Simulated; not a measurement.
# EuV2, r2SCAN: a self-consistent calculation at fixed positions

Program: an electronic-structure code (development build), plane waves with its own PAW datasets. The cell is a known structure type with other elements put in, at an estimated volume. It was generated, and needn't be a real material.

## Input

Lengths are in Å, energies in eV and positions fractional. Keys for the starting density, mixing and convergence are left out.

```yaml
crystal:
  lattice:
    - [2.66482103, 4.61560317, 0.0]
    - [-2.66482103, 4.61560317, 0.0]
    - [0.0, 0.0, 5.08272176]
  atoms:
    - { symbol: Eu, position: [0.0, 0.0, 0.0] }
    - { symbol: V, position: [0.3333, 0.3334, 0.5] }
    - { symbol: V, position: [0.6667, 0.6666, 0.5] }
kpoints:
  mp_grid: { grid: [4, 4, 4], shift: [0.0, 0.0, 0.0] }
magnetization:
  spin_polarized: false
scf:
  occupations: { method: fermi_dirac }
  lower_state_search: standard
hamiltonian:
  pseudopotentials: { kind: paw }
  xc: r2scan
basis:
  ecutwfc: 500
```

## Result

- Free energy: -14599.4591 eV per cell, -4866.4864 eV per atom (its zero depends on the PAW datasets)
- Energy extrapolated to zero smearing: -14599.2429 eV per cell
- Valence electrons: 43
- k-points at the start of the run: 36 (the crystal's symmetry wasn't imposed)
- Spin: not polarised

Electrons near each atom are the smooth valence density's integral over a sphere (radii in Å: Eu 1.40, V 1.40). The spheres may overlap, only waves up to 11 Å⁻¹ are summed, and the values aren't ionic charges.

| Atom | Electrons |
|---|---|
| Eu 1 | 14.51 |
| V 2 | 11.50 |
| V 3 | 11.50 |

Long-wave Fourier components of the smooth valence density, as its integral over the cell times exp(-iG·r), in electrons:

| h k l | d, Å | Re | Im |
|---|---|---|---|
| 0 0 1 | 5.083 | -8.44 | 0.00 |
| 0 1 0 | 4.616 | 2.26 | 0.00 |
| 1 0 0 | 4.616 | 2.28 | 0.00 |
| 1 1 0 | 4.616 | 2.28 | 0.00 |
| 0 1 1 | 3.417 | 19.5 | 0.00 |
| 0 1 -1 | 3.417 | 19.5 | 0.00 |
| 1 0 1 | 3.417 | 19.5 | 0.00 |
| 1 0 -1 | 3.417 | 19.5 | 0.00 |
| 1 1 1 | 3.417 | 19.5 | 0.00 |
| 1 1 -1 | 3.417 | 19.5 | 0.00 |
| 1 -1 0 | 2.665 | 23.5 | 0.00 |
| 1 2 0 | 2.665 | 23.5 | 0.00 |
| 2 1 0 | 2.665 | 23.5 | 0.00 |
| 0 0 2 | 2.541 | 23.0 | 0.00 |

This state isn't known to be the ground state.
